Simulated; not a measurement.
# O6HgPt, a composed functional: a self-consistent calculation at fixed positions

Program: an electronic-structure code (development build), plane waves with its own PAW datasets. The cell is a known structure type with other elements put in, then strained and with its atoms displaced. It was generated, and needn't be a real material.

## Input

Lengths are in Å, energies in eV and positions fractional. Keys for the starting density, mixing and convergence are left out.

```yaml
crystal:
  lattice:
    - [4.756114, -0.083289, -0.108987]
    - [-2.450188, 4.151026, 0.012569]
    - [-2.505898, 1.365333, 4.589361]
  atoms:
    - { symbol: O, position: [0.284097, 0.087898, 0.821587] }
    - { symbol: O, position: [0.934483, 0.36983, 0.798524] }
    - { symbol: O, position: [0.634711, 0.759596, 0.77683] }
    - { symbol: O, position: [0.756786, 0.973529, 0.1975] }
    - { symbol: O, position: [0.096724, 0.645234, 0.231947] }
    - { symbol: O, position: [0.386358, 0.270683, 0.202919] }
    - { symbol: Hg, position: [0.484982, 0.494206, 0.492317] }
    - { symbol: Pt, position: [0.025173, 0.023729, 0.987314] }
kpoints:
  mp_grid: { grid: [5, 5, 4], shift: [0.5, 0.5, 0.0] }
magnetization:
  spin_polarized: false
scf:
  occupations: { method: fermi_dirac, width: 0.064 }
  lower_state_search: "off"
hamiltonian:
  pseudopotentials: { kind: paw }
  xc: { exchange: r2scan, correlation: pbe }
basis:
  ecutwfc: 500
```

## Result

- Free energy: -29750.7236 eV per cell, -3718.8405 eV per atom (its zero depends on the PAW datasets)
- Energy extrapolated to zero smearing: -29750.6934 eV per cell
- Valence electrons: 74
- k-points at the start of the run: 51
- Spin: not polarised

Electrons near each atom are the smooth valence density's integral over a sphere (radii in Å: O 0.95, Hg 1.40, Pt 1.40). The spheres may overlap, only waves up to 11 Å⁻¹ are summed, and the values aren't ionic charges.

| Atom | Electrons |
|---|---|
| O 1 | 5.86 |
| O 2 | 5.89 |
| O 3 | 5.77 |
| O 4 | 5.56 |
| O 5 | 5.80 |
| O 6 | 5.88 |
| Hg 7 | 18.93 |
| Pt 8 | 20.08 |

Long-wave Fourier components of the smooth valence density, as its integral over the cell times exp(-iG·r), in electrons:

| h k l | d, Å | Re | Im |
|---|---|---|---|
| 0 0 1 | 4.545 | 6.51 | -0.03 |
| 1 -1 -1 | 4.028 | -0.07 | -2.52 |
| 0 1 0 | 3.956 | 0.18 | -3.85 |
| 1 0 0 | 3.830 | -1.41 | -3.56 |
| 1 0 -1 | 3.561 | 27.5 | -2.17 |
| 1 -1 0 | 3.515 | 26.1 | 1.52 |
| 0 1 1 | 3.485 | 27.9 | -1.81 |
| 1 -1 -2 | 2.680 | 18.7 | -1.88 |
| 0 1 -1 | 2.651 | 20.9 | -3.86 |
| 1 0 1 | 2.546 | 17.3 | -0.02 |
| 1 -2 -1 | 2.410 | 4.10 | -1.82 |
| 2 -1 -1 | 2.375 | 9.62 | -0.71 |
| 1 1 0 | 2.336 | 8.04 | 0.80 |
| 1 0 -2 | 2.316 | -4.30 | -4.13 |

This state isn't known to be the ground state.
